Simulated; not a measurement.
# Lu2Cl2O4H4, r2SCAN: a self-consistent calculation at fixed positions

Program: an electronic-structure code (development build), plane waves with its own PAW datasets. The cell matches entry 4315699 of the Crystallography Open Database, at 1.022 times its volume per atom.

## Input

Lengths are in Å, energies in eV and positions fractional. Keys for the starting density, mixing and convergence are left out.

```yaml
crystal:
  lattice:
    - [6.228302, 0.0, 0.0]
    - [0.0, 3.538526, 0.0]
    - [-1.698458, 0.0, 6.376106]
  atoms:
    - { symbol: Lu, position: [0.27931, 0.25, 0.10637] }
    - { symbol: Lu, position: [0.72069, 0.75, 0.89363] }
    - { symbol: Cl, position: [0.2271, 0.75, 0.4222] }
    - { symbol: Cl, position: [0.7729, 0.25, 0.5778] }
    - { symbol: O, position: [0.1052, 0.75, 0.906] }
    - { symbol: O, position: [0.8948, 0.25, 0.094] }
    - { symbol: H, position: [0.131, 0.75, 0.7645] }
    - { symbol: H, position: [0.869, 0.25, 0.2355] }
    - { symbol: O, position: [0.5412, 0.75, 0.1582] }
    - { symbol: O, position: [0.4588, 0.25, 0.8418] }
    - { symbol: H, position: [0.6442, 0.75, 0.2996] }
    - { symbol: H, position: [0.3558, 0.25, 0.7004] }
kpoints:
  mp_grid: { grid: [3, 5, 3], shift: [0.5, 0.0, 0.5] }
magnetization:
  spin_polarized: false
scf:
  occupations: { method: fermi_dirac }
  lower_state_search: "off"
hamiltonian:
  pseudopotentials: { kind: paw }
  xc: r2scan
basis:
  ecutwfc: 500
```

## Result

- Free energy: -34009.2300 eV per cell, -2834.1025 eV per atom (its zero depends on the PAW datasets)
- Energy extrapolated to zero smearing: -34009.2300 eV per cell
- Valence electrons: 92
- k-points at the start of the run: 15
- Spin: not polarised

Electrons near each atom are the smooth valence density's integral over a sphere (radii in Å: Lu 1.40, Cl 1.28, O 0.95, H 0.66). The spheres may overlap, only waves up to 11 Å⁻¹ are summed, and the values aren't ionic charges.

| Atom | Electrons |
|---|---|
| Lu 1 | 22.84 |
| Lu 2 | 22.84 |
| Cl 3 | 6.27 |
| Cl 4 | 6.27 |
| O 5 | 5.91 |
| O 6 | 5.91 |
| H 7 | 1.00 |
| H 8 | 1.00 |
| O 9 | 5.90 |
| O 10 | 5.90 |
| H 11 | 1.00 |
| H 12 | 1.00 |

Long-wave Fourier components of the smooth valence density, as its integral over the cell times exp(-iG·r), in electrons:

| h k l | d, Å | Re | Im |
|---|---|---|---|
| 0 0 1 | 6.376 | 39.8 | 0.00 |
| 1 0 0 | 6.018 | -8.30 | 0.00 |
| 1 0 -1 | 5.077 | 17.0 | 0.00 |
| 1 0 1 | 3.904 | -25.7 | 0.00 |
| 0 0 2 | 3.188 | 10.5 | 0.00 |
| 1 0 -2 | 3.175 | 25.7 | 0.00 |
| 0 1 1 | 3.094 | -15.5 | 0.00 |
| 0 1 -1 | 3.094 | 15.5 | 0.00 |
| 1 1 0 | 3.050 | -23.6 | 0.00 |
| 1 -1 0 | 3.050 | 23.6 | 0.00 |
| 2 0 -1 | 3.040 | -20.9 | 0.00 |
| 2 0 0 | 3.009 | -29.0 | 0.00 |
| 1 1 -1 | 2.903 | -20.2 | 0.00 |
| 1 -1 -1 | 2.903 | 20.2 | 0.00 |

This state isn't known to be the ground state.
